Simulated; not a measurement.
# O6Ho2B2, a composed functional: a self-consistent calculation at fixed positions

Program: an electronic-structure code (development build), plane waves with its own PAW datasets. The cell is a known structure type with other elements put in, then strained and with its atoms displaced. It was generated, and needn't be a real material.

## Input

Lengths are in Å, energies in eV and positions fractional. Keys for the starting density, mixing and convergence are left out.

```yaml
crystal:
  lattice:
    - [2.599353, 4.459081, -0.044547]
    - [-2.619292, 4.470592, -0.060886]
    - [0.024072, -3.041475, 5.421049]
  atoms:
    - { symbol: O, position: [0.965216, 0.209014, 0.737893] }
    - { symbol: O, position: [0.509123, 0.95543, 0.77075] }
    - { symbol: O, position: [0.272405, 0.515234, 0.772586] }
    - { symbol: O, position: [0.035765, 0.751675, 0.240133] }
    - { symbol: O, position: [0.444011, 0.063382, 0.247595] }
    - { symbol: O, position: [0.775514, 0.470261, 0.268958] }
    - { symbol: Ho, position: [0.015131, 0.993087, 0.003258] }
    - { symbol: Ho, position: [0.506139, 0.48545, 0.502185] }
    - { symbol: B, position: [0.238525, 0.254053, 0.756112] }
    - { symbol: B, position: [0.736392, 0.763023, 0.253277] }
kpoints:
  mp_grid: { grid: [4, 4, 4], shift: [0.0, 0.0, 0.5] }
magnetization:
  spin_polarized: false
scf:
  occupations: { method: fermi_dirac }
  lower_state_search: "off"
hamiltonian:
  pseudopotentials: { kind: paw }
  xc: { exchange: { rpw86: 0.2, rpbe: 0.8 }, correlation: lda }
basis:
  ecutwfc: 420
```

## Result

- Free energy: -26637.1219 eV per cell, -2663.7122 eV per atom (its zero depends on the PAW datasets)
- Energy extrapolated to zero smearing: -26636.6461 eV per cell
- Valence electrons: 84
- k-points at the start of the run: 32
- Spin: not polarised

Electrons near each atom are the smooth valence density's integral over a sphere (radii in Å: O 0.95, Ho 1.40, B 1.15). The spheres may overlap, only waves up to 11 Å⁻¹ are summed, and the values aren't ionic charges.

| Atom | Electrons |
|---|---|
| O 1 | 5.83 |
| O 2 | 5.80 |
| O 3 | 5.88 |
| O 4 | 5.77 |
| O 5 | 5.83 |
| O 6 | 5.81 |
| Ho 7 | 18.95 |
| Ho 8 | 18.93 |
| B 9 | 4.34 |
| B 10 | 3.77 |

Long-wave Fourier components of the smooth valence density, as its integral over the cell times exp(-iG·r), in electrons:

| h k l | d, Å | Re | Im |
|---|---|---|---|
| 0 0 1 | 5.385 | 0.91 | -0.16 |
| 1 1 -1 | 4.329 | -1.71 | -2.12 |
| 0 1 0 | 4.328 | 1.07 | -1.70 |
| 1 0 0 | 4.325 | 0.10 | -2.52 |
| 0 1 -1 | 3.970 | 23.4 | 2.37 |
| 1 0 -1 | 3.940 | 21.4 | -1.53 |
| 1 1 0 | 3.868 | 22.7 | -0.67 |
| 1 1 -2 | 3.031 | 34.1 | 2.82 |
| 1 0 1 | 2.995 | 33.4 | -5.05 |
| 0 1 1 | 2.984 | 34.2 | 3.29 |
| 0 0 2 | 2.692 | -1.69 | 1.24 |
| 0 1 -2 | 2.649 | -0.51 | 1.71 |
| 1 0 -2 | 2.632 | -0.35 | 2.75 |
| 1 -1 0 | 2.609 | 17.1 | -4.20 |

This state isn't known to be the ground state.
